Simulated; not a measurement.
# Rh3BTb, r2SCAN with spin-orbit coupling: a self-consistent calculation at fixed positions

Program: an electronic-structure code (development build), plane waves with its own PAW datasets. The cell is strained, with displaced atoms. It was generated, and needn't be a real material.

## Input

Lengths are in Å, energies in eV and positions fractional. Keys for the starting density, mixing and convergence are left out.

```yaml
crystal:
  lattice:
    - [4.124105, 0.015228, 0.04855]
    - [0.015228, 4.219138, 0.081253]
    - [0.04855, 0.081253, 4.136498]
  atoms:
    - { symbol: Rh, position: [0.997137, 0.501942, 0.498645], spin: 1, spin_axis: [-0.19127, -0.6488, 0.73653] }
    - { symbol: Rh, position: [0.498863, 0.010343, 0.50604], spin: 1, spin_axis: [-0.19127, -0.6488, 0.73653] }
    - { symbol: Rh, position: [0.486516, 0.50503, 0.977897], spin: 1, spin_axis: [-0.19127, -0.6488, 0.73653] }
    - { symbol: B, position: [0.494576, 0.4957, 0.513886] }
    - { symbol: Tb, position: [0.012668, 0.990459, 0.019754], spin: 6, spin_axis: [-0.19127, -0.6488, 0.73653] }
kpoints:
  mp_grid: { grid: [5, 4, 4], shift: [0.5, 0.5, 0.0] }
magnetization:
  noncollinear: true
  spin_orbit: true
scf:
  occupations: { method: fermi_dirac, width: 0.0281 }
hamiltonian:
  pseudopotentials: { kind: paw_fr }
  xc: r2scan
basis:
  ecutwfc: 500
```

## Result

- Free energy: -29322.8683 eV per cell, -5864.5737 eV per atom (its zero depends on the PAW datasets)
- Energy extrapolated to zero smearing: -29322.8631 eV per cell
- Valence electrons: 73
- k-points at the start of the run: 80
- Spin: spinor wavefunctions
- Total spin moment of the cell: about (-1.3, -4.4, 5.0) μB

Electrons near each atom are the smooth valence density's integral over a sphere (radii in Å: Rh 1.40, B 1.15, Tb 1.40). The spheres may overlap, only waves up to 11 Å⁻¹ are summed, and the values aren't ionic charges. The spin moments are the program's own, under a smooth weight round each atom that overlaps its neighbours', so an atom can show some of a neighbour's spin and they needn't add up to the total.

| Atom | Electrons | Spin moment (x, y, z), μB |
|---|---|---|
| Rh 1 | 16.59 | -0.04, -0.13, 0.15 |
| Rh 2 | 16.54 | -0.05, -0.16, 0.18 |
| Rh 3 | 16.62 | -0.04, -0.13, 0.15 |
| B 4 | 3.57 | 0.00, -0.01, 0.01 |
| Tb 5 | 16.84 | -1.12, -3.79, 4.30 |

Long-wave Fourier components of the smooth valence density, as its integral over the cell times exp(-iG·r), in electrons:

| h k l | d, Å | Re | Im |
|---|---|---|---|
| 0 1 0 | 4.217 | -1.12 | 0.52 |
| 0 0 1 | 4.133 | -1.28 | 0.66 |
| 1 0 0 | 4.123 | -1.04 | -2.17 |
| 0 1 1 | 3.011 | 2.15 | -0.92 |
| 1 1 0 | 2.958 | 2.02 | 0.99 |
| 1 0 1 | 2.954 | 2.05 | -5.37 |
| 1 -1 0 | 2.938 | 1.85 | -1.43 |
| 0 1 -1 | 2.896 | 1.92 | 4.07 |
| 1 0 -1 | 2.886 | 1.95 | 1.61 |
| 1 1 1 | 2.457 | 34.7 | -0.36 |
| 1 -1 -1 | 2.407 | 34.1 | 0.68 |
| 1 -1 1 | 2.383 | 33.2 | 0.47 |
| 1 1 -1 | 2.357 | 33.3 | -0.13 |
| 0 2 0 | 2.108 | 30.1 | -0.57 |

This state isn't known to be the ground state. An open f shell has many self-consistent states, and a run often ends in a higher one.
